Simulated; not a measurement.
# AgBe, a composed functional: a self-consistent calculation at fixed positions

Program: an electronic-structure code (development build), plane waves with its own PAW datasets. The cell is a known structure type with other elements put in, at an estimated volume. It was generated, and needn't be a real material.

## Input

Lengths are in Å, energies in eV and positions fractional. Keys for the starting density, mixing and convergence are left out.

```yaml
crystal:
  lattice:
    - [3.005447, 0.0, 0.0]
    - [0.0, 3.005447, 0.0]
    - [0.0, 0.0, 3.005447]
  atoms:
    - { symbol: Ag, position: [0.0, 0.0, 0.0] }
    - { symbol: Be, position: [0.5, 0.5, 0.5] }
kpoints:
  mp_grid: { grid: [4, 4, 4], shift: [0, 0, 0] }
magnetization:
  spin_polarized: false
scf:
  occupations: { method: cold, width: 0.0132 }
hamiltonian:
  pseudopotentials: { kind: paw }
  xc: { exchange: pbe, correlation: pbe, exx: { coeff: 0.086 } }
basis:
  ecutwfc: 420
```

## Result

The hybrid ran on the mesh above. Its free energy and density were then corrected to a 6×6×6 mesh, by adding the change that a PBE run showed between the two meshes.

- Free energy: -7683.9536 eV per cell, -3841.9768 eV per atom (its zero depends on the PAW datasets)
- Valence electrons: 21
- k-points at the start of the run: 10
- Spin: not polarised

Electrons near each atom are the smooth valence density's integral over a sphere (radii in Å: Ag 1.40, Be 1.31). The spheres may overlap, only waves up to 11 Å⁻¹ are summed, and the values aren't ionic charges.

| Atom | Electrons |
|---|---|
| Ag 1 | 18.21 |
| Be 2 | 1.69 |

Long-wave Fourier components of the smooth valence density, as its integral over the cell times exp(-iG·r), in electrons:

| h k l | d, Å | Re | Im |
|---|---|---|---|
| 0 0 1 | 3.005 | 12.1 | 0.00 |
| 0 1 0 | 3.005 | 12.1 | 0.00 |
| 1 0 0 | 3.005 | 12.1 | 0.00 |
| 0 1 1 | 2.125 | 9.04 | 0.00 |
| 0 1 -1 | 2.125 | 9.04 | 0.00 |
| 1 0 1 | 2.125 | 9.04 | 0.00 |
| 1 0 -1 | 2.125 | 9.04 | 0.00 |
| 1 1 0 | 2.125 | 9.04 | 0.00 |
| 1 -1 0 | 2.125 | 9.04 | 0.00 |
| 1 1 1 | 1.735 | 6.75 | 0.00 |
| 1 1 -1 | 1.735 | 6.75 | 0.00 |
| 1 -1 1 | 1.735 | 6.75 | 0.00 |
| 1 -1 -1 | 1.735 | 6.75 | 0.00 |
| 0 0 2 | 1.503 | 5.01 | 0.00 |

This state isn't known to be the ground state.
